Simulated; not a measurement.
# Ru2As4, PBEsol with spin-orbit coupling: a self-consistent calculation at fixed positions

Program: an electronic-structure code (development build), plane waves with its own PAW datasets. The cell is a known structure type with other elements put in, at an estimated volume. It was generated, and needn't be a real material.

## Input

Lengths are in Å, energies in eV and positions fractional. Keys for the starting density, mixing and convergence are left out.

```yaml
crystal:
  lattice:
    - [5.363399, 0.0, 0.0]
    - [0.0, 6.126055, 0.0]
    - [0.0, 0.0, 2.97056]
  atoms:
    - { symbol: Ru, position: [0.0, 0.0, 0.0], spin: 2, spin_axis: [0.0, 0.0, 1.0] }
    - { symbol: Ru, position: [0.5, 0.5, 0.5], spin: 2, spin_axis: [0.0, 0.0, 1.0] }
    - { symbol: As, position: [0.17067, 0.36607, 0.0] }
    - { symbol: As, position: [0.82933, 0.63393, 0.0] }
    - { symbol: As, position: [0.67067, 0.13393, 0.5] }
    - { symbol: As, position: [0.32933, 0.86607, 0.5] }
kpoints:
  mp_grid: { grid: [4, 3, 6], shift: [0.5, 0.5, 0.5] }
magnetization:
  noncollinear: true
  spin_orbit: true
scf:
  occupations: { method: fermi_dirac }
hamiltonian:
  pseudopotentials: { kind: paw_fr }
  xc: pbesol
basis:
  ecutwfc: 420
```

## Result

- Free energy: -30891.1886 eV per cell, -5148.5314 eV per atom (its zero depends on the PAW datasets)
- Energy extrapolated to zero smearing: -30891.1850 eV per cell
- Valence electrons: 92
- k-points at the start of the run: 12
- Spin: spinor wavefunctions, with every site's spin moment under 0.01 μB

Electrons near each atom are the smooth valence density's integral over a sphere (radii in Å: Ru 1.40, As 1.40). The spheres may overlap, only waves up to 11 Å⁻¹ are summed, and the values aren't ionic charges.

| Atom | Electrons |
|---|---|
| Ru 1 | 15.55 |
| Ru 2 | 15.55 |
| As 3 | 14.35 |
| As 4 | 14.35 |
| As 5 | 14.35 |
| As 6 | 14.35 |

Long-wave Fourier components of the smooth valence density, as its integral over the cell times exp(-iG·r), in electrons:

| h k l | d, Å | Re | Im |
|---|---|---|---|
| 1 1 0 | 4.035 | 8.96 | 0.00 |
| 1 -1 0 | 4.035 | 8.96 | 0.00 |
| 0 2 0 | 3.063 | 15.0 | 0.00 |
| 2 0 0 | 2.682 | -2.92 | 0.00 |
| 0 1 1 | 2.673 | -7.42 | 0.00 |
| 0 1 -1 | 2.673 | -7.42 | 0.00 |
| 1 2 0 | 2.660 | 32.0 | 0.00 |
| 1 -2 0 | 2.660 | -32.0 | 0.00 |
| 1 0 1 | 2.599 | 34.1 | 0.00 |
| 1 0 -1 | 2.599 | 34.1 | 0.00 |
| 2 1 0 | 2.457 | -21.7 | 0.00 |
| 2 -1 0 | 2.457 | 21.7 | 0.00 |
| 1 1 1 | 2.392 | -22.2 | 0.00 |
| 1 1 -1 | 2.392 | -22.2 | 0.00 |

This state isn't known to be the ground state.
